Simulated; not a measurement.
# Si2Os2Ce, r2SCAN: a self-consistent calculation at fixed positions

Program: an electronic-structure code (development build), plane waves with its own PAW datasets. The cell is a known structure type with other elements put in, then strained and with its atoms displaced. It was generated, and needn't be a real material.

## Input

Lengths are in Å, energies in eV and positions fractional. Keys for the starting density, mixing and convergence are left out.

```yaml
crystal:
  lattice:
    - [-0.012683, 4.135567, 0.048896]
    - [4.109891, -0.012683, -0.04961]
    - [2.107457, 2.003436, -4.936673]
  atoms:
    - { symbol: Si, position: [0.385078, 0.374939, 0.240065] }
    - { symbol: Si, position: [0.628105, 0.623994, 0.766631] }
    - { symbol: Os, position: [0.766725, 0.265603, 0.479648] }
    - { symbol: Os, position: [0.268743, 0.769041, 0.474747] }
    - { symbol: Ce, position: [0.975397, 0.004183, 0.995855] }
kpoints:
  mp_grid: { grid: [5, 5, 4], shift: [0.0, 0.0, 0.0] }
magnetization:
  spin_polarized: false
scf:
  occupations: { method: tetrahedron }
  lower_state_search: standard
hamiltonian:
  pseudopotentials: { kind: paw }
  xc: r2scan
basis:
  ecutwfc: 500
```

## Result

- Free energy: -30666.3456 eV per cell, -6133.2691 eV per atom (its zero depends on the PAW datasets)
- Valence electrons: 52
- k-points at the start of the run: 51
- Spin: not polarised

Electrons near each atom are the smooth valence density's integral over a sphere (radii in Å: Si 1.40, Os 1.40, Ce 1.40). The spheres may overlap, only waves up to 11 Å⁻¹ are summed, and the values aren't ionic charges.

| Atom | Electrons |
|---|---|
| Si 1 | 4.33 |
| Si 2 | 3.90 |
| Os 3 | 15.12 |
| Os 4 | 15.13 |
| Ce 5 | 9.36 |

Long-wave Fourier components of the smooth valence density, as its integral over the cell times exp(-iG·r), in electrons:

| h k l | d, Å | Re | Im |
|---|---|---|---|
| 0 0 1 | 4.934 | -17.0 | -3.52 |
| 1 0 0 | 3.846 | 3.54 | 1.14 |
| 0 1 1 | 3.826 | 3.70 | 0.06 |
| 1 0 1 | 3.782 | 3.31 | 1.34 |
| 0 1 0 | 3.761 | 3.99 | -0.20 |
| 1 -1 0 | 2.923 | -11.5 | 0.73 |
| 1 1 1 | 2.906 | -11.4 | 1.92 |
| 1 0 -1 | 2.604 | 4.52 | 0.34 |
| 0 1 2 | 2.598 | 3.82 | 0.00 |
| 1 -1 -1 | 2.553 | 18.2 | -1.69 |
| 1 0 2 | 2.545 | 4.20 | 0.66 |
| 0 1 -1 | 2.538 | 3.53 | -0.03 |
| 1 1 2 | 2.505 | 17.8 | 1.49 |
| 1 1 0 | 2.504 | 17.3 | -2.81 |

This state isn't known to be the ground state.
